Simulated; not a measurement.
# Si2Li2Ga2, PBE: a self-consistent calculation at fixed positions

Program: an electronic-structure code (development build), plane waves with its own PAW datasets. The cell is disordered. It was generated, and needn't be a real material.

## Input

Lengths are in Å, energies in eV and positions fractional. Keys for the starting density, mixing and convergence are left out.

```yaml
crystal:
  lattice:
    - [5.815229, -0.540574, -0.149817]
    - [-0.848261, 4.76875, -0.100114]
    - [0.135802, 0.099698, 4.393584]
  atoms:
    - { symbol: Si, position: [0.352519, 0.405957, 0.159755] }
    - { symbol: Si, position: [0.195721, 0.192228, 0.662264] }
    - { symbol: Li, position: [0.072958, 0.66643, 0.860186] }
    - { symbol: Li, position: [0.529606, 0.745158, 0.607019] }
    - { symbol: Ga, position: [0.880625, 0.081555, 0.231037] }
    - { symbol: Ga, position: [0.656985, 0.278558, 0.78125] }
kpoints:
  mp_grid: { grid: [3, 4, 4], shift: [0.0, 0.0, 0.0] }
magnetization:
  spin_polarized: false
scf:
  occupations: { method: fermi_dirac }
  lower_state_search: "off"
hamiltonian:
  pseudopotentials: { kind: paw }
  xc: pbe
basis:
  ecutwfc: 420
```

## Result

- Free energy: -9246.1096 eV per cell, -1541.0183 eV per atom (its zero depends on the PAW datasets)
- Energy extrapolated to zero smearing: -9246.0687 eV per cell
- Valence electrons: 40
- k-points at the start of the run: 26
- Spin: not polarised

Electrons near each atom are the smooth valence density's integral over a sphere (radii in Å: Si 1.40, Li 1.40, Ga 1.40). The spheres may overlap, only waves up to 11 Å⁻¹ are summed, and the values aren't ionic charges.

| Atom | Electrons |
|---|---|
| Si 1 | 3.18 |
| Si 2 | 3.24 |
| Li 3 | 2.71 |
| Li 4 | 2.70 |
| Ga 5 | 11.84 |
| Ga 6 | 11.97 |

Long-wave Fourier components of the smooth valence density, as the integral over the cell of the density times exp(-iG·r), in electrons:

| h k l | d, Å | Re | Im |
|---|---|---|---|
| 1 0 0 | 5.634 | 1.07 | 11.9 |
| 0 1 0 | 4.672 | 5.21 | -15.3 |
| 0 0 1 | 4.397 | 3.08 | 3.01 |
| 1 -1 0 | 4.181 | -1.80 | 4.29 |
| 1 0 1 | 3.470 | 0.95 | -9.31 |
| 1 0 -1 | 3.463 | 2.42 | 12.5 |
| 0 1 -1 | 3.207 | -3.28 | 6.71 |
| 1 1 0 | 3.203 | 16.4 | 6.32 |
| 0 1 1 | 3.197 | 1.78 | -11.8 |
| 1 -1 1 | 3.036 | 12.5 | -12.1 |
| 1 -1 -1 | 3.023 | -17.0 | 8.02 |
| 2 0 0 | 2.817 | -1.03 | -1.09 |
| 2 -1 0 | 2.756 | 2.34 | 2.60 |
| 1 1 -1 | 2.590 | 3.55 | 4.89 |

This state isn't known to be the ground state.
